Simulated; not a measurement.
# Be2K2F8PbGeS4SrLi2, r2SCAN: a self-consistent calculation at fixed positions

Program: an electronic-structure code (development build), plane waves with its own PAW datasets. The cell is a stack of two films. It was generated, and needn't be a real material.

## Input

Lengths are in Å, energies in eV and positions fractional. Keys for the starting density, mixing and convergence are left out.

```yaml
crystal:
  lattice:
    - [5.855771, -0.032838, 0.001074]
    - [-2.687722, 5.023914, -0.050131]
    - [0.00225, -0.116943, 12.071407]
  atoms:
    - { symbol: Be, position: [0.688692, 0.648143, 0.055314] }
    - { symbol: Be, position: [0.693463, 0.65974, 0.319696] }
    - { symbol: K, position: [0.321621, 0.946135, 0.253715] }
    - { symbol: K, position: [0.000924, 0.278087, 0.125963] }
    - { symbol: F, position: [0.342609, 0.974289, 0.445648] }
    - { symbol: F, position: [0.682111, 0.635884, 0.438303] }
    - { symbol: Pb, position: [0.992734, 0.301517, 0.432897] }
    - { symbol: F, position: [0.532142, 0.791322, 0.104963] }
    - { symbol: F, position: [0.538192, 0.347764, 0.087193] }
    - { symbol: F, position: [0.983967, 0.808429, 0.085073] }
    - { symbol: F, position: [0.814896, 0.461234, 0.295429] }
    - { symbol: F, position: [0.384961, 0.48045, 0.288014] }
    - { symbol: F, position: [0.847724, 0.945237, 0.283963] }
    - { symbol: Ge, position: [0.769728, 0.879922, 0.661717] }
    - { symbol: S, position: [0.737775, 0.500169, 0.683882] }
    - { symbol: S, position: [0.405036, 0.883379, 0.650132] }
    - { symbol: S, position: [0.379262, 0.661669, 0.973773] }
    - { symbol: S, position: [0.943713, 0.103345, 0.834529] }
    - { symbol: Sr, position: [0.481135, 0.188011, 0.896794] }
    - { symbol: Li, position: [0.37919, 0.213372, 0.55291] }
    - { symbol: Li, position: [0.105655, 0.549246, 0.784322] }
kpoints:
  mp_grid: { grid: [4, 4, 2], shift: [0.0, 0.0, 0.0] }
magnetization:
  spin_polarized: false
scf:
  occupations: { method: fermi_dirac }
  lower_state_search: "off"
hamiltonian:
  pseudopotentials: { kind: paw }
  xc: r2scan
basis:
  ecutwfc: 500
```

## Result

- Free energy: -33581.7152 eV per cell, -1599.1293 eV per atom (its zero depends on the PAW datasets)
- Energy extrapolated to zero smearing: -33581.6058 eV per cell
- Valence electrons: 146
- k-points at the start of the run: 20
- Spin: not polarised

Electrons near each atom are the smooth valence density's integral over a sphere (radii in Å: Be 1.31, K 1.40, F 0.96, Pb 1.40, Ge 1.40, S 1.32, Sr 1.40, Li 1.40). The spheres may overlap, only waves up to 11 Å⁻¹ are summed, and the values aren't ionic charges.

| Atom | Electrons |
|---|---|
| Be 1 | 4.58 |
| Be 2 | 6.03 |
| K 3 | 7.90 |
| K 4 | 7.87 |
| F 5 | 6.72 |
| F 6 | 6.82 |
| Pb 7 | 11.67 |
| F 8 | 6.83 |
| F 9 | 6.79 |
| F 10 | 6.77 |
| F 11 | 6.78 |
| F 12 | 6.76 |
| F 13 | 6.81 |
| Ge 14 | 13.26 |
| S 15 | 5.49 |
| S 16 | 5.42 |
| S 17 | 5.61 |
| S 18 | 5.34 |
| Sr 19 | 8.01 |
| Li 20 | 3.25 |
| Li 21 | 2.88 |

Long-wave Fourier components of the smooth valence density, as its integral over the cell times exp(-iG·r), in electrons:

| h k l | d, Å | Re | Im |
|---|---|---|---|
| 0 0 1 | 12.070 | -5.04 | -21.9 |
| 0 0 2 | 6.035 | -5.97 | -4.77 |
| 1 0 0 | 5.148 | -5.84 | 15.5 |
| 0 1 0 | 5.008 | 6.33 | 4.17 |
| 1 -1 0 | 4.961 | 9.34 | 5.29 |
| 1 0 -1 | 4.750 | -0.81 | -4.37 |
| 1 0 1 | 4.720 | -13.1 | -10.0 |
| 0 1 -1 | 4.658 | 0.47 | -11.9 |
| 1 -1 1 | 4.606 | -2.01 | -3.13 |
| 0 1 1 | 4.594 | -5.19 | 8.23 |
| 1 -1 -1 | 4.572 | 1.28 | -2.07 |
| 0 0 3 | 4.023 | 11.1 | -14.1 |
| 1 0 -2 | 3.934 | -15.6 | -11.3 |
| 1 0 2 | 3.899 | 3.20 | -5.55 |

This state isn't known to be the ground state.
